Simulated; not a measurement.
# Te2Li2Be2, PBE: a self-consistent calculation at fixed positions

Program: an electronic-structure code (development build), plane waves with its own PAW datasets. The cell is a known structure type with other elements put in, at an estimated volume. It was generated, and needn't be a real material.

## Input

Lengths are in Å, energies in eV and positions fractional. Keys for the starting density, mixing and convergence are left out.

```yaml
crystal:
  lattice:
    - [4.120145, 0.0, 0.0]
    - [0.0, 4.120145, 0.0]
    - [0.0, 0.0, 6.834671]
  atoms:
    - { symbol: Te, position: [0.0, 0.5, 0.7783] }
    - { symbol: Te, position: [0.5, 0.0, 0.2217] }
    - { symbol: Li, position: [0.0, 0.5, 0.353] }
    - { symbol: Li, position: [0.5, 0.0, 0.647] }
    - { symbol: Be, position: [0.0, 0.0, 0.0] }
    - { symbol: Be, position: [0.5, 0.5, 0.0] }
kpoints:
  mp_grid: { grid: [5, 5, 3], shift: [0.0, 0.0, 0.5] }
magnetization:
  spin_polarized: false
scf:
  occupations: { method: fermi_dirac }
  lower_state_search: "off"
hamiltonian:
  pseudopotentials: { kind: paw }
  xc: pbe
basis:
  ecutwfc: 420
```

## Result

- Free energy: -14554.8546 eV per cell, -2425.8091 eV per atom (its zero depends on the PAW datasets)
- Energy extrapolated to zero smearing: -14554.8026 eV per cell
- Valence electrons: 42
- k-points at the start of the run: 12
- Spin: not polarised

Electrons near each atom are the smooth valence density's integral over a sphere (radii in Å: Te 1.40, Li 1.40, Be 1.31). The spheres may overlap, only waves up to 11 Å⁻¹ are summed, and the values aren't ionic charges.

| Atom | Electrons |
|---|---|
| Te 1 | 14.20 |
| Te 2 | 14.20 |
| Li 3 | 2.51 |
| Li 4 | 2.51 |
| Be 5 | 1.72 |
| Be 6 | 1.72 |

Long-wave Fourier components of the smooth valence density, as its integral over the cell times exp(-iG·r), in electrons:

| h k l | d, Å | Re | Im |
|---|---|---|---|
| 0 0 1 | 6.835 | 5.00 | 0.00 |
| 0 1 1 | 3.529 | 0.00 | -17.8 |
| 0 1 -1 | 3.529 | 0.00 | 17.8 |
| 1 0 1 | 3.529 | 0.00 | 17.8 |
| 1 0 -1 | 3.529 | 0.00 | -17.8 |
| 0 0 2 | 3.417 | -19.1 | 0.00 |
| 1 1 0 | 2.913 | -20.9 | 0.00 |
| 1 -1 0 | 2.913 | -20.9 | 0.00 |
| 1 1 1 | 2.680 | -0.27 | 0.00 |
| 1 1 -1 | 2.680 | -0.27 | 0.00 |
| 1 -1 1 | 2.680 | -0.27 | 0.00 |
| 1 -1 -1 | 2.680 | -0.27 | 0.00 |
| 0 1 2 | 2.630 | 0.00 | -8.97 |
| 0 1 -2 | 2.630 | 0.00 | 8.97 |

This state isn't known to be the ground state.
